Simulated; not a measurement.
# Ti4Ge2O8, PBEsol: a self-consistent calculation at fixed positions

Program: an electronic-structure code (development build), plane waves with its own PAW datasets. The cell is a known structure type with other elements put in, then strained and with its atoms displaced. It was generated, and needn't be a real material.

## Input

Lengths are in Å, energies in eV and positions fractional. Keys for the starting density, mixing and convergence are left out.

```yaml
crystal:
  lattice:
    - [-0.054824, 4.108972, 4.086275]
    - [4.082085, -0.058208, 4.089659]
    - [4.054621, 4.084892, -0.030744]
  atoms:
    - { symbol: Ti, position: [0.502598, 0.508, 0.495409] }
    - { symbol: Ti, position: [0.049463, 0.489893, 0.486931] }
    - { symbol: Ti, position: [0.489736, 0.47045, 0.008287] }
    - { symbol: Ti, position: [0.487011, 0.019902, 0.513732] }
    - { symbol: Ge, position: [0.125093, 0.118182, 0.123414] }
    - { symbol: Ge, position: [0.898042, 0.892186, 0.884235] }
    - { symbol: O, position: [0.232454, 0.248627, 0.230869] }
    - { symbol: O, position: [0.260607, 0.75032, 0.744609] }
    - { symbol: O, position: [0.243458, 0.246609, 0.763464] }
    - { symbol: O, position: [0.723517, 0.210187, 0.786485] }
    - { symbol: O, position: [0.776737, 0.199124, 0.280566] }
    - { symbol: O, position: [0.764545, 0.754236, 0.735739] }
    - { symbol: O, position: [0.214666, 0.78255, 0.275039] }
    - { symbol: O, position: [0.752249, 0.759749, 0.221627] }
kpoints:
  mp_grid: { grid: [4, 4, 4], shift: [0.5, 0.0, 0.5] }
magnetization:
  spin_polarized: false
scf:
  occupations: { method: methfessel_paxton, width: 0.0671 }
  lower_state_search: "off"
hamiltonian:
  pseudopotentials: { kind: paw }
  xc: pbesol
total_charge: 2
basis:
  ecutwfc: 420
```

## Result

- Free energy: -22924.4518 eV per cell, -1637.4608 eV per atom (its zero depends on the PAW datasets)
- Energy extrapolated to zero smearing: -22924.4525 eV per cell
- Valence electrons: 122
- k-points at the start of the run: 32
- Spin: not polarised

Electrons near each atom are the smooth valence density's integral over a sphere (radii in Å: Ti 1.40, Ge 1.40, O 0.95). The spheres may overlap, only waves up to 11 Å⁻¹ are summed, and the values aren't ionic charges.

| Atom | Electrons |
|---|---|
| Ti 1 | 11.30 |
| Ti 2 | 11.52 |
| Ti 3 | 11.35 |
| Ti 4 | 11.56 |
| Ge 5 | 16.35 |
| Ge 6 | 15.72 |
| O 7 | 5.92 |
| O 8 | 5.83 |
| O 9 | 5.88 |
| O 10 | 5.93 |
| O 11 | 5.84 |
| O 12 | 5.65 |
| O 13 | 5.91 |
| O 14 | 5.85 |

Long-wave Fourier components of the smooth valence density, as its integral over the cell times exp(-iG·r), in electrons:

| h k l | d, Å | Re | Im |
|---|---|---|---|
| 0 1 0 | 4.778 | 3.36 | -3.32 |
| 1 0 0 | 4.773 | 0.21 | -5.34 |
| 0 0 1 | 4.736 | -1.33 | -1.14 |
| 1 1 1 | 4.689 | 1.63 | 0.78 |
| 1 0 1 | 4.125 | 2.17 | -0.71 |
| 1 1 0 | 4.103 | 2.71 | 6.65 |
| 0 1 1 | 4.095 | 2.26 | -1.53 |
| 1 -1 0 | 2.936 | 20.3 | 1.18 |
| 0 1 -1 | 2.921 | 18.9 | -2.49 |
| 1 0 -1 | 2.908 | 18.6 | 5.07 |
| 2 1 1 | 2.897 | -18.4 | -4.31 |
| 1 2 1 | 2.889 | -18.1 | -1.47 |
| 1 1 2 | 2.878 | -18.1 | 10.9 |
| 1 -1 1 | 2.503 | 26.4 | -4.05 |

This state isn't known to be the ground state.
